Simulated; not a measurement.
# LaB6, a composed functional: a self-consistent calculation at fixed positions

Program: an electronic-structure code (development build), plane waves with its own PAW datasets. The cell matches entry 2104736 of the Crystallography Open Database, at 0.974 times its volume per atom.

## Input

Lengths are in Å, energies in eV and positions fractional. Keys for the starting density, mixing and convergence are left out.

```yaml
crystal:
  lattice:
    - [4.120302, 0.0, 0.0]
    - [0.0, 4.120302, 0.0]
    - [0.0, 0.0, 4.120302]
  atoms:
    - { symbol: La, position: [0.0, 0.0, 0.0] }
    - { symbol: B, position: [0.19853, 0.5, 0.5] }
    - { symbol: B, position: [0.5, 0.19853, 0.5] }
    - { symbol: B, position: [0.80147, 0.5, 0.5] }
    - { symbol: B, position: [0.5, 0.80147, 0.5] }
    - { symbol: B, position: [0.5, 0.5, 0.19853] }
    - { symbol: B, position: [0.5, 0.5, 0.80147] }
kpoints:
  mp_grid: { grid: [5, 5, 5], shift: [0.5, 0.5, 0.5] }
magnetization:
  spin_polarized: false
scf:
  occupations: { method: cold, width: 0.0217 }
  lower_state_search: "off"
hamiltonian:
  pseudopotentials: { kind: paw }
  xc: { exchange: rpw86, correlation: pbe }
basis:
  ecutwfc: 420
```

## Result

- Free energy: -7261.9937 eV per cell, -1037.4277 eV per atom (its zero depends on the PAW datasets)
- Energy extrapolated to zero smearing: -7261.9934 eV per cell
- Valence electrons: 29
- k-points at the start of the run: 10
- Spin: not polarised

Electrons near each atom are the smooth valence density's integral over a sphere (radii in Å: La 1.40, B 1.15). The spheres may overlap, only waves up to 11 Å⁻¹ are summed, and the values aren't ionic charges.

| Atom | Electrons |
|---|---|
| La 1 | 8.22 |
| B 2 | 3.65 |
| B 3 | 3.65 |
| B 4 | 3.65 |
| B 5 | 3.65 |
| B 6 | 3.65 |
| B 7 | 3.65 |

Long-wave Fourier components of the smooth valence density, as its integral over the cell times exp(-iG·r), in electrons:

| h k l | d, Å | Re | Im |
|---|---|---|---|
| 0 0 1 | 4.120 | -0.74 | 0.00 |
| 0 1 0 | 4.120 | -0.74 | 0.00 |
| 1 0 0 | 4.120 | -0.74 | 0.00 |
| 0 1 1 | 2.913 | 4.76 | 0.00 |
| 0 1 -1 | 2.913 | 4.76 | 0.00 |
| 1 0 1 | 2.913 | 4.76 | 0.00 |
| 1 0 -1 | 2.913 | 4.76 | 0.00 |
| 1 1 0 | 2.913 | 4.76 | 0.00 |
| 1 -1 0 | 2.913 | 4.76 | 0.00 |
| 1 1 1 | 2.379 | 4.37 | 0.00 |
| 1 1 -1 | 2.379 | 4.37 | 0.00 |
| 1 -1 1 | 2.379 | 4.37 | 0.00 |
| 1 -1 -1 | 2.379 | 4.37 | 0.00 |
| 0 0 2 | 2.060 | 3.11 | 0.00 |

This state isn't known to be the ground state.
